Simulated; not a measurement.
# Cu2P4, r2SCAN: a self-consistent calculation at fixed positions

Program: an electronic-structure code (development build), plane waves with its own PAW datasets. The cell is a known structure type with other elements put in, then strained and with its atoms displaced. It was generated, and needn't be a real material.

## Input

Lengths are in Å, energies in eV and positions fractional. Keys for the starting density, mixing and convergence are left out.

```yaml
crystal:
  lattice:
    - [5.046315, -0.008207, -0.005566]
    - [-0.009481, 5.869201, 0.018229]
    - [-0.003179, 0.009013, 2.886167]
  atoms:
    - { symbol: Cu, position: [0.006679, 0.996525, 0.001568] }
    - { symbol: Cu, position: [0.511958, 0.510595, 0.493211] }
    - { symbol: P, position: [0.169295, 0.384283, 0.020951] }
    - { symbol: P, position: [0.841257, 0.637612, 0.008838] }
    - { symbol: P, position: [0.656787, 0.142972, 0.497069] }
    - { symbol: P, position: [0.349046, 0.878532, 0.501851] }
kpoints:
  mp_grid: { grid: [4, 3, 6], shift: [0.5, 0.0, 0.5] }
magnetization:
  spin_polarized: false
scf:
  occupations: { method: fermi_dirac }
  lower_state_search: "off"
hamiltonian:
  pseudopotentials: { kind: paw }
  xc: r2scan
basis:
  ecutwfc: 500
```

## Result

- Free energy: -16298.0224 eV per cell, -2716.3371 eV per atom (its zero depends on the PAW datasets)
- Energy extrapolated to zero smearing: -16297.9695 eV per cell
- Valence electrons: 58
- k-points at the start of the run: 36
- Spin: not polarised

Electrons near each atom are the smooth valence density's integral over a sphere (radii in Å: Cu 1.40, P 1.39). The spheres may overlap, only waves up to 11 Å⁻¹ are summed, and the values aren't ionic charges.

| Atom | Electrons |
|---|---|
| Cu 1 | 19.01 |
| Cu 2 | 19.19 |
| P 3 | 4.62 |
| P 4 | 4.72 |
| P 5 | 4.68 |
| P 6 | 4.69 |

Long-wave Fourier components of the smooth valence density, as its integral over the cell times exp(-iG·r), in electrons:

| h k l | d, Å | Re | Im |
|---|---|---|---|
| 0 1 0 | 5.869 | -0.15 | 1.57 |
| 1 0 0 | 5.046 | -0.33 | 0.52 |
| 1 -1 0 | 3.833 | 28.0 | -1.37 |
| 1 1 0 | 3.820 | 27.9 | -2.16 |
| 0 2 0 | 2.934 | 28.3 | -1.22 |
| 0 0 1 | 2.886 | 0.00 | -1.07 |
| 0 1 1 | 2.596 | 23.7 | 0.25 |
| 0 1 -1 | 2.584 | 23.7 | -0.97 |
| 1 -2 0 | 2.540 | -3.58 | -2.32 |
| 1 2 0 | 2.533 | 3.94 | 2.20 |
| 2 0 0 | 2.523 | 24.6 | -3.02 |
| 1 0 -1 | 2.508 | 28.8 | -1.95 |
| 1 0 1 | 2.503 | 28.8 | -1.26 |
| 2 -1 0 | 2.321 | 2.22 | -0.26 |

This state isn't known to be the ground state.
